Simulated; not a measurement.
# Cd4Pd4Eu3, r2SCAN +U: a self-consistent calculation at fixed positions

Program: an electronic-structure code (development build), plane waves with its own PAW datasets. The cell is a crystal's, with a point defect. It was generated, and needn't be a real material.

## Input

Lengths are in Å, energies in eV and positions fractional. Keys for the starting density, mixing and convergence are left out.

```yaml
crystal:
  lattice:
    - [7.350089, 0.040073, 0.02547]
    - [0.023628, 4.335148, -0.030965]
    - [0.029493, -0.06081, 8.55168]
  atoms:
    - { symbol: Cd, position: [0.173459, 0.206184, 0.030095] }
    - { symbol: Cd, position: [0.301258, 0.75879, 0.570016] }
    - { symbol: Cd, position: [0.668264, 0.279042, 0.437325] }
    - { symbol: Cd, position: [0.833507, 0.72657, 0.927872] }
    - { symbol: Pd, position: [0.263947, 0.320472, 0.419771] }
    - { symbol: Pd, position: [0.229065, 0.794563, 0.878303] }
    - { symbol: Pd, position: [0.813508, 0.260837, 0.15288] }
    - { symbol: Pd, position: [0.758626, 0.718826, 0.61619] }
    - { symbol: Eu, position: [0.019538, 0.178186, 0.683889] }
    - { symbol: Eu, position: [0.518711, 0.26548, 0.801129] }
    - { symbol: Eu, position: [0.976863, 0.809661, 0.303061] }
kpoints:
  mp_grid: { grid: [3, 4, 2], shift: [0.5, 0.5, 0.5] }
magnetization:
  spin_polarized: false
scf:
  occupations: { method: fermi_dirac }
hamiltonian:
  pseudopotentials: { kind: paw }
  xc: r2scan
  hubbard:
    projectors: all-electron-ortho-atomic
    sites:
      - { species: Eu, l: f, u_eff: 4.77 }
      - { species: Pd, l: d, u_eff: 2.04 }
basis:
  ecutwfc: 500
```

## Result

- Free energy: -87331.9941 eV per cell, -7939.2722 eV per atom (its zero depends on the PAW datasets)
- Energy extrapolated to zero smearing: -87331.8679 eV per cell
- Valence electrons: 203
- k-points at the start of the run: 12
- Spin: not polarised

Electrons near each atom are the smooth valence density's integral over a sphere (radii in Å: Cd 1.40, Pd 1.40, Eu 1.40). The spheres may overlap, only waves up to 11 Å⁻¹ are summed, and the values aren't ionic charges.

| Atom | Electrons |
|---|---|
| Cd 1 | 19.06 |
| Cd 2 | 19.09 |
| Cd 3 | 18.86 |
| Cd 4 | 18.81 |
| Pd 5 | 17.47 |
| Pd 6 | 17.65 |
| Pd 7 | 17.40 |
| Pd 8 | 17.46 |
| Eu 9 | 14.67 |
| Eu 10 | 14.55 |
| Eu 11 | 14.60 |

Eigenvalues of the Hubbard occupation matrices (for one spin):

- Pd 5 4d: 0.95 0.95 0.96 0.96 0.97
- Pd 6 4d: 0.94 0.95 0.96 0.96 0.96
- Pd 7 4d: 0.94 0.94 0.95 0.96 0.97
- Pd 8 4d: 0.94 0.95 0.95 0.96 0.96
- Eu 9 4f: 0.01 0.01 0.02 0.03 1.00 1.00 1.00
- Eu 10 4f: 0.00 0.00 0.01 0.12 1.00 1.00 1.00
- Eu 11 4f: 0.01 0.01 0.02 0.04 1.00 1.00 1.00

Long-wave Fourier components of the smooth valence density, as its integral over the cell times exp(-iG·r), in electrons:

| h k l | d, Å | Re | Im |
|---|---|---|---|
| 0 0 1 | 8.551 | -11.0 | 20.7 |
| 1 0 0 | 7.350 | 25.8 | -0.89 |
| 1 0 1 | 5.593 | 30.1 | -13.5 |
| 1 0 -1 | 5.554 | 10.1 | 11.3 |
| 0 1 0 | 4.335 | 2.67 | -10.6 |
| 0 0 2 | 4.275 | 24.0 | 10.2 |
| 0 1 -1 | 3.889 | 36.8 | -4.89 |
| 0 1 1 | 3.844 | -17.5 | 2.58 |
| 1 1 0 | 3.752 | 12.2 | 2.42 |
| 1 -1 0 | 3.716 | 12.4 | -23.2 |
| 1 0 2 | 3.707 | 4.63 | -27.2 |
| 1 0 -2 | 3.684 | -17.7 | -5.24 |
| 2 0 0 | 3.675 | -52.9 | 4.74 |
| 1 1 -1 | 3.447 | -23.9 | -5.50 |

This state isn't known to be the ground state.
